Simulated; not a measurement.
# Pb2O12Li16, r2SCAN: a self-consistent calculation at fixed positions

Program: an electronic-structure code (development build), plane waves with its own PAW datasets. The cell is a slab in vacuum. It was generated, and needn't be a real material.

## Input

Lengths are in Å, energies in eV and positions fractional. Keys for the starting density, mixing and convergence are left out.

```yaml
crystal:
  lattice:
    - [5.568857, 0.0, 0.0]
    - [-2.788166, -4.824605, 0.0]
    - [0.0, 0.0, 21.640104]
  atoms:
    - { symbol: Pb, position: [0.301642, 0.742096, 0.202201] }
    - { symbol: Pb, position: [0.62294, 0.399716, 0.444169] }
    - { symbol: O, position: [0.93543, 0.375892, 0.0282] }
    - { symbol: O, position: [0.28217, 0.063656, 0.263305] }
    - { symbol: O, position: [0.268161, 0.056924, 0.030139] }
    - { symbol: O, position: [0.581848, 0.723962, 0.269675] }
    - { symbol: O, position: [0.622317, 0.702757, 0.013605] }
    - { symbol: O, position: [0.943063, 0.387593, 0.266703] }
    - { symbol: O, position: [0.308233, 0.402078, 0.149775] }
    - { symbol: O, position: [0.610579, 0.054575, 0.3871] }
    - { symbol: O, position: [0.973257, 0.70544, 0.144827] }
    - { symbol: O, position: [0.298542, 0.368629, 0.380293] }
    - { symbol: O, position: [0.577043, 0.036287, 0.138002] }
    - { symbol: O, position: [0.937369, 0.704436, 0.389951] }
    - { symbol: Li, position: [0.948727, 0.072012, 0.221252] }
    - { symbol: Li, position: [0.250919, 0.70489, 0.459233] }
    - { symbol: Li, position: [0.630161, 0.41021, 0.19346] }
    - { symbol: Li, position: [0.972639, 0.065611, 0.439969] }
    - { symbol: Li, position: [0.30314, 0.427731, 0.039865] }
    - { symbol: Li, position: [0.656851, 0.11739, 0.292321] }
    - { symbol: Li, position: [0.970178, 0.682294, 0.047284] }
    - { symbol: Li, position: [0.311106, 0.372137, 0.294956] }
    - { symbol: Li, position: [0.554612, 0.034275, 0.051832] }
    - { symbol: Li, position: [0.891759, 0.703669, 0.298671] }
    - { symbol: Li, position: [0.921862, 0.366924, 0.126762] }
    - { symbol: Li, position: [0.239573, 0.994759, 0.368018] }
    - { symbol: Li, position: [0.284538, 0.065653, 0.115878] }
    - { symbol: Li, position: [0.583542, 0.72068, 0.3599] }
    - { symbol: Li, position: [0.654593, 0.709175, 0.11831] }
    - { symbol: Li, position: [0.995779, 0.39886, 0.357934] }
kpoints:
  mp_grid: { grid: [4, 4, 1], shift: [0.0, 0.0, 0.0] }
magnetization:
  spin_polarized: false
scf:
  occupations: { method: fermi_dirac, width: 0.1054 }
  lower_state_search: "off"
hamiltonian:
  pseudopotentials: { kind: paw }
  xc: r2scan
basis:
  ecutwfc: 500
```

## Result

- Free energy: -33957.6935 eV per cell, -1131.9231 eV per atom (its zero depends on the PAW datasets)
- Energy extrapolated to zero smearing: -33957.4198 eV per cell
- Valence electrons: 148
- k-points at the start of the run: 10
- Spin: not polarised

Electrons near each atom are the smooth valence density's integral over a sphere (radii in Å: Pb 1.40, O 0.95, Li 1.40). The spheres may overlap, only waves up to 11 Å⁻¹ are summed, and the values aren't ionic charges.

| Atom | Electrons |
|---|---|
| Pb 1 | 12.17 |
| Pb 2 | 12.19 |
| O 3 | 5.47 |
| O 4 | 5.67 |
| O 5 | 5.50 |
| O 6 | 5.73 |
| O 7 | 5.38 |
| O 8 | 5.71 |
| O 9 | 5.67 |
| O 10 | 5.66 |
| O 11 | 5.74 |
| O 12 | 5.74 |
| O 13 | 5.74 |
| O 14 | 5.76 |
| Li 15 | 3.00 |
| Li 16 | 2.43 |
| Li 17 | 3.10 |
| Li 18 | 2.72 |
| Li 19 | 3.79 |
| Li 20 | 4.37 |
| Li 21 | 4.12 |
| Li 22 | 4.42 |
| Li 23 | 4.03 |
| Li 24 | 3.57 |
| Li 25 | 3.95 |
| Li 26 | 4.20 |
| Li 27 | 4.43 |
| Li 28 | 4.06 |
| Li 29 | 3.57 |
| Li 30 | 3.81 |

Long-wave Fourier components of the smooth valence density, as its integral over the cell times exp(-iG·r), in electrons:

| h k l | d, Å | Re | Im |
|---|---|---|---|
| 0 0 1 | 21.640 | 7.51 | -95.7 |
| 0 0 2 | 10.820 | -4.48 | 0.34 |
| 0 0 3 | 7.213 | 5.32 | -27.0 |
| 0 0 4 | 5.410 | -0.75 | 9.40 |
| 1 -1 0 | 4.825 | -7.01 | -8.53 |
| 0 1 0 | 4.825 | -10.0 | 2.50 |
| 1 0 0 | 4.822 | -10.9 | -3.64 |
| 1 -1 1 | 4.709 | -6.25 | 14.5 |
| 1 -1 -1 | 4.709 | -3.26 | -0.59 |
| 0 1 1 | 4.709 | 9.75 | 11.3 |
| 0 1 -1 | 4.709 | 0.73 | 3.15 |
| 1 0 1 | 4.706 | -3.54 | -1.99 |
| 1 0 -1 | 4.706 | 10.0 | -14.3 |
| 1 -1 2 | 4.407 | 10.6 | -2.15 |

This state isn't known to be the ground state.
